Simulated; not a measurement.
# F6Rb2Co, r2SCANh: a self-consistent calculation at fixed positions

Program: an electronic-structure code (development build), plane waves with its own PAW datasets. The cell is strained, with displaced atoms. It was generated, and needn't be a real material.

## Input

Lengths are in Å, energies in eV and positions fractional. Keys for the starting density, mixing and convergence are left out.

```yaml
crystal:
  lattice:
    - [-0.165785, 4.253896, 4.23765]
    - [4.141838, -0.040947, 4.112812]
    - [4.152067, 4.139287, -0.051176]
  atoms:
    - { symbol: F, position: [0.842199, 0.227575, 0.140703] }
    - { symbol: F, position: [0.204505, 0.835473, 0.184956] }
    - { symbol: F, position: [0.181988, 0.81025, 0.794413] }
    - { symbol: F, position: [0.765717, 0.184872, 0.843223] }
    - { symbol: F, position: [0.188023, 0.204298, 0.830156] }
    - { symbol: F, position: [0.794447, 0.800196, 0.179394] }
    - { symbol: Rb, position: [0.209612, 0.272763, 0.230908] }
    - { symbol: Rb, position: [0.730409, 0.778851, 0.743157] }
    - { symbol: Co, position: [0.004516, 0.994746, 0.024337] }
kpoints:
  mp_grid: { grid: [2, 2, 2], shift: [0, 0, 0] }
magnetization:
  spin_polarized: false
scf:
  occupations: { method: cold, width: 0.0127 }
hamiltonian:
  pseudopotentials: { kind: paw }
  xc: r2scanh
basis:
  ecutwfc: 500
```

## Result

The hybrid ran on the mesh above. Its free energy and density were then corrected to a 4×4×4 mesh, by adding the change that an r2SCAN run showed between the two meshes.

- Free energy: -16544.4584 eV per cell, -1838.2732 eV per atom (its zero depends on the PAW datasets)
- Valence electrons: 77
- k-points at the start of the run: 8
- Spin: not polarised

Electrons near each atom are the smooth valence density's integral over a sphere (radii in Å: F 0.96, Rb 1.40, Co 1.39). The spheres may overlap, only waves up to 11 Å⁻¹ are summed, and the values aren't ionic charges.

| Atom | Electrons |
|---|---|
| F 1 | 7.01 |
| F 2 | 6.98 |
| F 3 | 6.77 |
| F 4 | 6.79 |
| F 5 | 6.88 |
| F 6 | 6.81 |
| Rb 7 | 7.48 |
| Rb 8 | 7.47 |
| Co 9 | 22.25 |

Long-wave Fourier components of the smooth valence density, as its integral over the cell times exp(-iG·r), in electrons:

| h k l | d, Å | Re | Im |
|---|---|---|---|
| 1 0 0 | 5.024 | 28.5 | -0.24 |
| 0 0 1 | 4.846 | 32.7 | -1.53 |
| 0 1 0 | 4.829 | 27.7 | -0.39 |
| 1 1 1 | 4.768 | 20.6 | -2.19 |
| 0 1 1 | 4.225 | 17.9 | -3.95 |
| 1 0 1 | 4.215 | 17.7 | -3.72 |
| 1 1 0 | 4.198 | 16.2 | -2.62 |
| 1 0 -1 | 3.041 | 17.5 | 5.39 |
| 1 -1 0 | 3.039 | 14.7 | 1.20 |
| 2 1 1 | 2.999 | 10.6 | -1.43 |
| 0 1 -1 | 2.950 | 16.0 | -3.41 |
| 1 1 2 | 2.931 | 13.7 | -2.79 |
| 1 2 1 | 2.918 | 11.2 | -2.03 |
| 1 -1 -1 | 2.606 | 8.32 | 3.48 |

This state isn't known to be the ground state.
